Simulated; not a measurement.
# P4Ni4Y2, r2SCAN: a self-consistent calculation at fixed positions

Program: an electronic-structure code (development build), plane waves with its own PAW datasets. The cell is a slab in vacuum. It was generated, and needn't be a real material.

## Input

Lengths are in Å, energies in eV and positions fractional. Keys for the starting density, mixing and convergence are left out.

```yaml
crystal:
  lattice:
    - [5.159636, 0.0, 0.0]
    - [-2.523421, 4.644038, 0.0]
    - [0.0, 0.0, 16.806625]
  atoms:
    - { symbol: P, position: [0.502058, 0.75537, 0.03809] }
    - { symbol: P, position: [0.995099, 0.252706, 0.198705] }
    - { symbol: P, position: [0.753644, 0.504378, 0.037704] }
    - { symbol: P, position: [0.257212, 0.022897, 0.200257] }
    - { symbol: Ni, position: [0.627637, 0.141383, 0.121688] }
    - { symbol: Ni, position: [0.122437, 0.638866, 0.27567] }
    - { symbol: Ni, position: [0.115987, 0.639448, 0.116221] }
    - { symbol: Ni, position: [0.61687, 0.129264, 0.27468] }
    - { symbol: "Y", position: [0.110916, 0.126222, 0.039313] }
    - { symbol: "Y", position: [0.61812, 0.636299, 0.196291] }
kpoints:
  mp_grid: { grid: [4, 4, 1], shift: [0.0, 0.0, 0.0] }
magnetization:
  spin_polarized: false
scf:
  occupations: { method: cold, width: 0.0118 }
  lower_state_search: "off"
hamiltonian:
  pseudopotentials: { kind: paw }
  xc: r2scan
basis:
  ecutwfc: 500
```

## Result

- Free energy: -34142.1619 eV per cell, -3414.2162 eV per atom (its zero depends on the PAW datasets)
- Energy extrapolated to zero smearing: -34142.1620 eV per cell
- Valence electrons: 114
- k-points at the start of the run: 10
- Spin: not polarised

Electrons near each atom are the smooth valence density's integral over a sphere (radii in Å: P 1.39, Ni 1.38, Y 1.40). The spheres may overlap, only waves up to 11 Å⁻¹ are summed, and the values aren't ionic charges.

| Atom | Electrons |
|---|---|
| P 1 | 4.88 |
| P 2 | 5.42 |
| P 3 | 5.00 |
| P 4 | 5.50 |
| Ni 5 | 18.56 |
| Ni 6 | 17.77 |
| Ni 7 | 18.46 |
| Ni 8 | 17.96 |
| Y 9 | 8.88 |
| Y 10 | 8.99 |

Long-wave Fourier components of the smooth valence density, as its integral over the cell times exp(-iG·r), in electrons:

| h k l | d, Å | Re | Im |
|---|---|---|---|
| 0 0 1 | 16.807 | 46.8 | -83.6 |
| 0 0 2 | 8.403 | -28.5 | -43.8 |
| 0 0 3 | 5.602 | -6.92 | 1.58 |
| 0 1 0 | 4.644 | 0.77 | 0.69 |
| 1 0 0 | 4.534 | 0.38 | 1.01 |
| 1 -1 0 | 4.487 | -47.8 | -4.94 |
| 0 1 1 | 4.476 | 2.39 | -0.83 |
| 0 1 -1 | 4.476 | -0.68 | -1.23 |
| 1 0 1 | 4.377 | 4.07 | 1.63 |
| 1 0 -1 | 4.377 | 0.49 | -1.78 |
| 1 -1 1 | 4.335 | -12.8 | 41.7 |
| 1 -1 -1 | 4.335 | -4.28 | -44.2 |
| 0 0 4 | 4.202 | 5.16 | -21.1 |
| 0 1 2 | 4.065 | 1.40 | -2.51 |

This state isn't known to be the ground state.
